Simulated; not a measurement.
# Ho4Ni4Ga4, PBE: a self-consistent calculation at fixed positions

Program: an electronic-structure code (development build), plane waves with its own PAW datasets. The cell is strained, with displaced atoms. It was generated, and needn't be a real material.

## Input

Lengths are in Å, energies in eV and positions fractional. Keys for the starting density, mixing and convergence are left out.

```yaml
crystal:
  lattice:
    - [6.629098, -0.148928, 0.241723]
    - [-0.093476, 4.250527, -0.025887]
    - [0.259717, -0.044314, 7.162805]
  atoms:
    - { symbol: Ho, position: [0.03006, 0.246621, 0.189213] }
    - { symbol: Ho, position: [0.46506, 0.742589, 0.706876] }
    - { symbol: Ho, position: [0.521419, 0.24716, 0.308183] }
    - { symbol: Ho, position: [0.976321, 0.770791, 0.813049] }
    - { symbol: Ni, position: [0.807824, 0.249953, 0.605261] }
    - { symbol: Ni, position: [0.713258, 0.757003, 0.063384] }
    - { symbol: Ni, position: [0.306515, 0.265787, 0.913283] }
    - { symbol: Ni, position: [0.214978, 0.758119, 0.411809] }
    - { symbol: Ga, position: [0.198693, 0.241339, 0.572584] }
    - { symbol: Ga, position: [0.298738, 0.746671, 0.073534] }
    - { symbol: Ga, position: [0.695592, 0.265559, 0.932114] }
    - { symbol: Ga, position: [0.819834, 0.753196, 0.421029] }
kpoints:
  mp_grid: { grid: [3, 4, 3], shift: [0.0, 0.5, 0.5] }
magnetization:
  spin_polarized: false
scf:
  occupations: { method: fermi_dirac }
  lower_state_search: "off"
hamiltonian:
  pseudopotentials: { kind: paw }
  xc: pbe
basis:
  ecutwfc: 420
```

## Result

- Free energy: -83764.5713 eV per cell, -6980.3809 eV per atom (its zero depends on the PAW datasets)
- Energy extrapolated to zero smearing: -83763.2487 eV per cell
- Valence electrons: 208
- k-points at the start of the run: 18
- Spin: not polarised

Electrons near each atom are the smooth valence density's integral over a sphere (radii in Å: Ho 1.40, Ni 1.38, Ga 1.40). The spheres may overlap, only waves up to 11 Å⁻¹ are summed, and the values aren't ionic charges.

| Atom | Electrons |
|---|---|
| Ho 1 | 19.13 |
| Ho 2 | 19.13 |
| Ho 3 | 19.06 |
| Ho 4 | 19.19 |
| Ni 5 | 17.74 |
| Ni 6 | 17.88 |
| Ni 7 | 17.88 |
| Ni 8 | 17.84 |
| Ga 9 | 12.39 |
| Ga 10 | 12.41 |
| Ga 11 | 12.48 |
| Ga 12 | 12.22 |

Long-wave Fourier components of the smooth valence density, as its integral over the cell times exp(-iG·r), in electrons:

| h k l | d, Å | Re | Im |
|---|---|---|---|
| 0 0 1 | 7.148 | 5.25 | 3.39 |
| 1 0 0 | 6.611 | 1.30 | -3.07 |
| 1 0 1 | 5.038 | -8.55 | 2.87 |
| 1 0 -1 | 4.688 | -2.96 | 4.42 |
| 0 1 0 | 4.247 | 1.49 | -0.04 |
| 0 1 -1 | 3.667 | 7.11 | 2.74 |
| 1 -1 0 | 3.647 | 3.18 | -0.69 |
| 0 1 1 | 3.636 | -11.2 | 0.76 |
| 0 0 2 | 3.574 | 5.53 | 4.08 |
| 1 1 0 | 3.504 | 4.52 | 1.96 |
| 1 -1 1 | 3.314 | 16.0 | 2.89 |
| 2 0 0 | 3.306 | -22.1 | 8.66 |
| 1 0 2 | 3.244 | 13.0 | -3.32 |
| 1 -1 -1 | 3.187 | 21.3 | -0.64 |

This state isn't known to be the ground state.
